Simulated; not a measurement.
# Ho2AlSi2B, PBE: a self-consistent calculation at fixed positions

Program: an electronic-structure code (development build), plane waves with its own PAW datasets. The cell is a crystal's, with a point defect. It was generated, and needn't be a real material.

## Input

Lengths are in Å, energies in eV and positions fractional. Keys for the starting density, mixing and convergence are left out.

```yaml
crystal:
  lattice:
    - [-0.025923, 0.054367, 4.043686]
    - [4.485138, -2.936196, 1.955459]
    - [4.388343, 2.752547, -2.010746]
  atoms:
    - { symbol: Ho, position: [0.48422, 0.731525, 0.700563] }
    - { symbol: Ho, position: [0.497613, 0.294469, 0.277936] }
    - { symbol: Al, position: [0.012231, 0.974358, 0.012931] }
    - { symbol: Si, position: [0.792739, 0.71527, 0.285465] }
    - { symbol: Si, position: [0.20712, 0.295368, 0.706578] }
    - { symbol: B, position: [0.601143, 0.033294, 0.004612] }
kpoints:
  mp_grid: { grid: [5, 4, 4], shift: [0.0, 0.5, 0.5] }
magnetization:
  spin_polarized: false
scf:
  occupations: { method: fermi_dirac }
  lower_state_search: "off"
hamiltonian:
  pseudopotentials: { kind: paw }
  xc: pbe
basis:
  ecutwfc: 420
```

## Result

- Free energy: -24596.1093 eV per cell, -4099.3515 eV per atom (its zero depends on the PAW datasets)
- Energy extrapolated to zero smearing: -24595.4674 eV per cell
- Valence electrons: 56
- k-points at the start of the run: 40
- Spin: not polarised

Electrons near each atom are the smooth valence density's integral over a sphere (radii in Å: Ho 1.40, Al 1.40, Si 1.40, B 1.15). The spheres may overlap, only waves up to 11 Å⁻¹ are summed, and the values aren't ionic charges.

| Atom | Electrons |
|---|---|
| Ho 1 | 19.03 |
| Ho 2 | 19.07 |
| Al 3 | 2.96 |
| Si 4 | 3.95 |
| Si 5 | 3.99 |
| B 6 | 3.89 |

Long-wave Fourier components of the smooth valence density, as its integral over the cell times exp(-iG·r), in electrons:

| h k l | d, Å | Re | Im |
|---|---|---|---|
| 0 1 0 | 4.912 | -4.12 | 0.39 |
| 0 0 1 | 4.728 | -5.55 | -0.79 |
| 0 1 1 | 4.434 | -22.1 | 0.01 |
| 1 0 -1 | 3.695 | 1.99 | 1.14 |
| 1 1 0 | 3.662 | 3.51 | 1.53 |
| 1 0 0 | 3.347 | -29.0 | -0.59 |
| 1 1 -1 | 3.264 | -28.5 | 4.13 |
| 0 1 -1 | 2.869 | 26.2 | -4.01 |
| 1 -1 -1 | 2.716 | 22.6 | 2.19 |
| 0 2 1 | 2.673 | 15.8 | -1.93 |
| 1 2 0 | 2.647 | 22.2 | -1.11 |
| 1 1 1 | 2.628 | 21.5 | 2.00 |
| 1 0 -2 | 2.611 | 21.4 | -0.93 |
| 0 1 2 | 2.584 | 16.4 | 0.47 |

This state isn't known to be the ground state.
